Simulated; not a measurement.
# Zr2Pd5LuSi6, PBE: a self-consistent calculation at fixed positions

Program: an electronic-structure code (development build), plane waves with its own PAW datasets. The cell is a crystal's, with a point defect. It was generated, and needn't be a real material.

## Input

Lengths are in Å, energies in eV and positions fractional. Keys for the starting density, mixing and convergence are left out.

```yaml
crystal:
  lattice:
    - [3.754821, 0.088776, -0.000314]
    - [1.696363, -7.551238, 0.049957]
    - [0.00058, 0.045367, -7.037277]
  atoms:
    - { symbol: Zr, position: [0.019009, 0.973808, 0.739894] }
    - { symbol: Zr, position: [0.991697, 0.017211, 0.249669] }
    - { symbol: Pd, position: [0.179154, 0.645533, 0.445885] }
    - { symbol: Lu, position: [0.827475, 0.348072, 0.948626] }
    - { symbol: Pd, position: [0.817208, 0.350731, 0.556372] }
    - { symbol: Pd, position: [0.159292, 0.646323, 0.051835] }
    - { symbol: Pd, position: [0.67153, 0.676364, 0.750127] }
    - { symbol: Pd, position: [0.340706, 0.315292, 0.245902] }
    - { symbol: Si, position: [0.417295, 0.148536, 0.969789] }
    - { symbol: Si, position: [0.579127, 0.849661, 0.472778] }
    - { symbol: Si, position: [0.576079, 0.855596, 0.033247] }
    - { symbol: Si, position: [0.424064, 0.149271, 0.530011] }
    - { symbol: Si, position: [0.259021, 0.470447, 0.742785] }
    - { symbol: Si, position: [0.743672, 0.518807, 0.249546] }
kpoints:
  mp_grid: { grid: [5, 3, 3], shift: [0.5, 0.0, 0.0] }
magnetization:
  spin_polarized: false
scf:
  occupations: { method: fermi_dirac }
  lower_state_search: "off"
hamiltonian:
  pseudopotentials: { kind: paw }
  xc: pbe
basis:
  ecutwfc: 420
```

## Result

- Free energy: -61786.0931 eV per cell, -4413.2924 eV per atom (its zero depends on the PAW datasets)
- Energy extrapolated to zero smearing: -61786.0131 eV per cell
- Valence electrons: 163
- k-points at the start of the run: 23
- Spin: not polarised

Electrons near each atom are the smooth valence density's integral over a sphere (radii in Å: Zr 1.40, Pd 1.40, Lu 1.40, Si 1.40). The spheres may overlap, only waves up to 11 Å⁻¹ are summed, and the values aren't ionic charges.

| Atom | Electrons |
|---|---|
| Zr 1 | 10.19 |
| Zr 2 | 10.18 |
| Pd 3 | 17.67 |
| Lu 4 | 23.74 |
| Pd 5 | 17.74 |
| Pd 6 | 17.66 |
| Pd 7 | 17.79 |
| Pd 8 | 17.85 |
| Si 9 | 4.15 |
| Si 10 | 3.92 |
| Si 11 | 3.88 |
| Si 12 | 3.93 |
| Si 13 | 4.02 |
| Si 14 | 3.91 |

Long-wave Fourier components of the smooth valence density, as its integral over the cell times exp(-iG·r), in electrons:

| h k l | d, Å | Re | Im |
|---|---|---|---|
| 0 1 0 | 7.589 | -35.4 | -6.06 |
| 0 0 1 | 7.037 | 6.19 | 2.28 |
| 0 1 -1 | 5.194 | 6.15 | -3.76 |
| 0 1 1 | 5.127 | -13.9 | -7.43 |
| 0 2 0 | 3.794 | -19.2 | 5.32 |
| 1 0 0 | 3.683 | 22.2 | 5.83 |
| 1 1 0 | 3.602 | 18.5 | -4.17 |
| 0 0 2 | 3.518 | 8.20 | 1.33 |
| 0 2 -1 | 3.358 | -1.27 | 5.61 |
| 0 2 1 | 3.322 | -4.63 | 4.82 |
| 1 0 1 | 3.267 | -29.1 | 6.25 |
| 1 0 -1 | 3.259 | 37.1 | 3.74 |
| 1 1 -1 | 3.211 | -32.6 | -5.55 |
| 0 1 -2 | 3.208 | -24.1 | -1.68 |

This state isn't known to be the ground state.
